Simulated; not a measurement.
# Cs2Ho2Ag2S6, PBE: a self-consistent calculation at fixed positions

Program: an electronic-structure code (development build), plane waves with its own PAW datasets. The cell is a known structure type with other elements put in, then strained and with its atoms displaced. It was generated, and needn't be a real material.

## Input

Lengths are in Å, energies in eV and positions fractional. Keys for the starting density, mixing and convergence are left out.

```yaml
crystal:
  lattice:
    - [4.09157, -0.055667, -0.006792]
    - [2.1488, -7.709324, -0.065575]
    - [0.01741, -0.086127, -9.730782]
  atoms:
    - { symbol: Cs, position: [0.741073, 0.520452, 0.756012] }
    - { symbol: Cs, position: [0.27532, 0.4955, 0.254028] }
    - { symbol: Ho, position: [0.938948, 0.021548, 0.007199] }
    - { symbol: Ho, position: [0.986533, 0.026981, 0.497853] }
    - { symbol: Ag, position: [0.475129, 0.086794, 0.747039] }
    - { symbol: Ag, position: [0.554982, 0.923429, 0.2498] }
    - { symbol: S, position: [0.078709, 0.885617, 0.751196] }
    - { symbol: S, position: [0.961004, 0.101972, 0.236397] }
    - { symbol: S, position: [0.385342, 0.250797, 0.95442] }
    - { symbol: S, position: [0.628437, 0.767917, 0.473773] }
    - { symbol: S, position: [0.616133, 0.774644, 0.032033] }
    - { symbol: S, position: [0.416143, 0.21405, 0.531387] }
kpoints:
  mp_grid: { grid: [5, 3, 2], shift: [0.0, 0.0, 0.5] }
magnetization:
  spin_polarized: false
scf:
  occupations: { method: fermi_dirac }
  lower_state_search: "off"
hamiltonian:
  pseudopotentials: { kind: paw }
  xc: pbe
basis:
  ecutwfc: 420
```

## Result

- Free energy: -54580.7895 eV per cell, -4548.3991 eV per atom (its zero depends on the PAW datasets)
- Energy extrapolated to zero smearing: -54580.1633 eV per cell
- Valence electrons: 134
- k-points at the start of the run: 15
- Spin: not polarised

Electrons near each atom are the smooth valence density's integral over a sphere (radii in Å: Cs 1.40, Ho 1.40, Ag 1.40, S 1.32). The spheres may overlap, only waves up to 11 Å⁻¹ are summed, and the values aren't ionic charges.

| Atom | Electrons |
|---|---|
| Cs 1 | 6.70 |
| Cs 2 | 6.70 |
| Ho 3 | 19.17 |
| Ho 4 | 19.13 |
| Ag 5 | 18.29 |
| Ag 6 | 18.26 |
| S 7 | 5.31 |
| S 8 | 5.56 |
| S 9 | 5.37 |
| S 10 | 5.24 |
| S 11 | 5.29 |
| S 12 | 5.52 |

Long-wave Fourier components of the smooth valence density, as its integral over the cell times exp(-iG·r), in electrons:

| h k l | d, Å | Re | Im |
|---|---|---|---|
| 0 0 1 | 9.730 | 0.15 | -0.49 |
| 0 1 0 | 7.678 | 65.1 | -5.69 |
| 0 1 1 | 6.078 | 12.6 | -1.33 |
| 0 1 -1 | 5.979 | -14.2 | 2.31 |
| 0 0 2 | 4.865 | -1.41 | -1.31 |
| 0 1 2 | 4.141 | 11.1 | -7.52 |
| 0 1 -2 | 4.079 | 10.8 | -1.28 |
| 1 1 0 | 3.979 | -0.81 | 6.56 |
| 1 0 0 | 3.926 | -3.65 | 10.0 |
| 0 2 0 | 3.839 | 40.9 | -10.8 |
| 1 1 1 | 3.693 | -2.66 | 3.82 |
| 1 1 -1 | 3.674 | 3.34 | 5.26 |
| 1 0 -1 | 3.643 | -3.61 | 5.91 |
| 1 0 1 | 3.639 | 3.20 | 2.30 |

This state isn't known to be the ground state.
